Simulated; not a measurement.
# Li, r2SCAN: a self-consistent calculation at fixed positions

Program: an electronic-structure code (development build), plane waves with its own PAW datasets. The cell matches entry 9017801 of the Crystallography Open Database, at 1.000 times its volume per atom.

## Input

Lengths are in Å, energies in eV and positions fractional. Keys for the starting density, mixing and convergence are left out.

```yaml
crystal:
  lattice:
    - [-1.73944759, 1.73944759, 1.73944759]
    - [1.73944759, -1.73944759, 1.73944759]
    - [1.73944759, 1.73944759, -1.73944759]
  atoms:
    - { symbol: Li, position: [0.0, 0.0, 0.0] }
kpoints:
  mp_grid: { grid: [7, 7, 7], shift: [0.5, 0.5, 0.5] }
magnetization:
  spin_polarized: false
scf:
  occupations: { method: fermi_dirac }
  lower_state_search: "off"
hamiltonian:
  pseudopotentials: { kind: paw }
  xc: r2scan
basis:
  ecutwfc: 500
```

## Result

- Free energy: -205.1226 eV per cell, -205.1226 eV per atom (its zero depends on the PAW datasets)
- Energy extrapolated to zero smearing: -205.1128 eV per cell
- Valence electrons: 3
- k-points at the start of the run: 20
- Spin: not polarised

Electrons near each atom are the smooth valence density's integral over a sphere (radii in Å: Li 1.40). The spheres may overlap, only waves up to 11 Å⁻¹ are summed, and the values aren't ionic charges.

| Atom | Electrons |
|---|---|
| Li 1 | 2.46 |

Long-wave Fourier components of the smooth valence density, as its integral over the cell times exp(-iG·r), in electrons:

| h k l | d, Å | Re | Im |
|---|---|---|---|
| 0 0 1 | 2.460 | 1.63 | 0.00 |
| 0 1 0 | 2.460 | 1.63 | 0.00 |
| 0 1 -1 | 2.460 | 1.63 | 0.00 |
| 1 0 0 | 2.460 | 1.63 | 0.00 |
| 1 0 -1 | 2.460 | 1.63 | 0.00 |
| 1 -1 0 | 2.460 | 1.63 | 0.00 |
| 1 1 -1 | 1.739 | 1.39 | 0.00 |
| 1 -1 1 | 1.739 | 1.39 | 0.00 |
| 1 -1 -1 | 1.739 | 1.39 | 0.00 |
| 0 2 -1 | 1.420 | 1.18 | 0.00 |
| 1 1 0 | 1.420 | 1.18 | 0.00 |
| 1 1 -2 | 1.420 | 1.18 | 0.00 |
| 2 0 -1 | 1.420 | 1.18 | 0.00 |
| 0 1 1 | 1.420 | 1.18 | 0.00 |

This state isn't known to be the ground state.
